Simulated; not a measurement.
# As2CaZn2, revPBE: a self-consistent calculation at fixed positions

Program: an electronic-structure code (development build), plane waves with its own PAW datasets. The cell is strained, with displaced atoms. It was generated, and needn't be a real material.

## Input

Lengths are in Å, energies in eV and positions fractional. Keys for the starting density, mixing and convergence are left out.

```yaml
crystal:
  lattice:
    - [4.182079, 0.013297, -0.018218]
    - [-2.079524, 3.691974, -0.089816]
    - [-0.030684, -0.192394, 6.871385]
  atoms:
    - { symbol: As, position: [0.321969, 0.646643, 0.251685] }
    - { symbol: As, position: [0.673291, 0.341227, 0.739019] }
    - { symbol: Ca, position: [0.004004, 0.004286, 0.99453] }
    - { symbol: Zn, position: [0.312028, 0.640819, 0.632465] }
    - { symbol: Zn, position: [0.671351, 0.346529, 0.380743] }
kpoints:
  mp_grid: { grid: [5, 5, 3], shift: [0.5, 0.0, 0.0] }
magnetization:
  spin_polarized: false
scf:
  occupations: { method: fermi_dirac, width: 0.0529 }
  lower_state_search: "off"
hamiltonian:
  pseudopotentials: { kind: paw }
  xc: revpbe
basis:
  ecutwfc: 420
```

## Result

- Free energy: -18189.4746 eV per cell, -3637.8949 eV per atom (its zero depends on the PAW datasets)
- Energy extrapolated to zero smearing: -18189.4746 eV per cell
- Valence electrons: 64
- k-points at the start of the run: 38
- Spin: not polarised

Electrons near each atom are the smooth valence density's integral over a sphere (radii in Å: As 1.40, Ca 1.40, Zn 1.40). The spheres may overlap, only waves up to 11 Å⁻¹ are summed, and the values aren't ionic charges.

| Atom | Electrons |
|---|---|
| As 1 | 14.23 |
| As 2 | 14.30 |
| Ca 3 | 8.44 |
| Zn 4 | 11.29 |
| Zn 5 | 11.29 |

Long-wave Fourier components of the smooth valence density, as its integral over the cell times exp(-iG·r), in electrons:

| h k l | d, Å | Re | Im |
|---|---|---|---|
| 0 0 1 | 6.864 | -7.97 | 0.87 |
| 0 1 0 | 3.694 | -17.8 | -1.13 |
| 1 0 0 | 3.649 | -11.6 | -0.72 |
| 1 -1 0 | 3.630 | -12.8 | 0.16 |
| 0 0 2 | 3.432 | -15.8 | -0.82 |
| 0 1 -1 | 3.330 | 6.40 | 0.91 |
| 1 0 -1 | 3.269 | 19.4 | -1.20 |
| 1 -1 1 | 3.235 | 19.7 | 0.48 |
| 1 -1 -1 | 3.183 | 4.35 | 1.67 |
| 0 1 1 | 3.181 | 20.9 | 1.23 |
| 1 0 1 | 3.177 | 3.88 | -0.59 |
| 0 1 -2 | 2.586 | 4.32 | -2.21 |
| 1 0 -2 | 2.544 | 25.3 | 1.11 |
| 1 -1 2 | 2.518 | 25.3 | -0.35 |

This state isn't known to be the ground state.
